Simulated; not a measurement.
# Co2C2S6, a composed functional +U: a self-consistent calculation at fixed positions

Program: an electronic-structure code (development build), plane waves with its own PAW datasets. The cell is a known structure type with other elements put in, at an estimated volume. It was generated, and needn't be a real material.

## Input

Lengths are in Å, energies in eV and positions fractional. Keys for the starting density, mixing and convergence are left out.

```yaml
crystal:
  lattice:
    - [5.54536679, 0.0, 0.0]
    - [-2.77268339, 4.80243587, 0.0]
    - [-2.77268339, 1.60081229, 5.4361534]
  atoms:
    - { symbol: Co, position: [0.0, 0.0, 0.0] }
    - { symbol: Co, position: [0.5, 0.5, 0.5] }
    - { symbol: C, position: [0.25, 0.75, 0.75] }
    - { symbol: C, position: [0.75, 0.25, 0.25] }
    - { symbol: S, position: [0.5311, 0.75, 0.75] }
    - { symbol: S, position: [0.25, 0.0311, 0.75] }
    - { symbol: S, position: [0.9689, 0.4689, 0.75] }
    - { symbol: S, position: [0.4689, 0.25, 0.25] }
    - { symbol: S, position: [0.75, 0.9689, 0.25] }
    - { symbol: S, position: [0.0311, 0.5311, 0.25] }
kpoints:
  mp_grid: { grid: [4, 4, 4], shift: [0.0, 0.0, 0.0] }
magnetization:
  spin_polarized: false
scf:
  occupations: { method: fermi_dirac }
  lower_state_search: "off"
hamiltonian:
  pseudopotentials: { kind: paw }
  xc: { exchange: { rpbe: 0.69, rpw86: 0.31 }, correlation: vwn5 }
  hubbard:
    projectors: all-electron-ortho-atomic
    sites: [{ species: Co, l: d, u_eff: 2.74 }]
basis:
  ecutwfc: 420
```

## Result

- Free energy: -16395.5801 eV per cell, -1639.5580 eV per atom (its zero depends on the PAW datasets)
- Energy extrapolated to zero smearing: -16395.4745 eV per cell
- Valence electrons: 78
- k-points at the start of the run: 13
- Spin: not polarised

Electrons near each atom are the smooth valence density's integral over a sphere (radii in Å: Co 1.39, C 1.06, S 1.32). The spheres may overlap, only waves up to 11 Å⁻¹ are summed, and the values aren't ionic charges.

| Atom | Electrons |
|---|---|
| Co 1 | 16.60 |
| Co 2 | 16.60 |
| C 3 | 5.07 |
| C 4 | 5.07 |
| S 5 | 6.00 |
| S 6 | 6.00 |
| S 7 | 6.00 |
| S 8 | 6.00 |
| S 9 | 6.00 |
| S 10 | 6.00 |

Eigenvalues of the Hubbard occupation matrices (for one spin):

- Co 1 3d: 0.52 0.52 0.96 0.96 0.97
- Co 2 3d: 0.52 0.52 0.96 0.96 0.97

Long-wave Fourier components of the smooth valence density, as its integral over the cell times exp(-iG·r), in electrons:

| h k l | d, Å | Re | Im |
|---|---|---|---|
| 0 1 1 | 4.138 | 18.0 | 0.00 |
| 1 0 -1 | 4.138 | 18.0 | 0.00 |
| 1 -1 0 | 4.138 | 18.0 | 0.00 |
| 0 1 -1 | 3.108 | 33.8 | 0.00 |
| 1 0 1 | 3.108 | 33.8 | 0.00 |
| 1 -1 -2 | 3.108 | 33.8 | 0.00 |
| 1 1 0 | 2.773 | 22.5 | 0.00 |
| 1 -2 -1 | 2.773 | 22.5 | 0.00 |
| 2 -1 -1 | 2.773 | 22.5 | 0.00 |
| 0 0 2 | 2.718 | 6.71 | 0.00 |
| 1 1 -1 | 2.470 | -8.34 | 0.00 |
| 1 1 1 | 2.470 | 8.34 | 0.00 |
| 1 -2 -2 | 2.470 | -8.34 | 0.00 |
| 1 -2 0 | 2.470 | 8.34 | 0.00 |

This state isn't known to be the ground state.
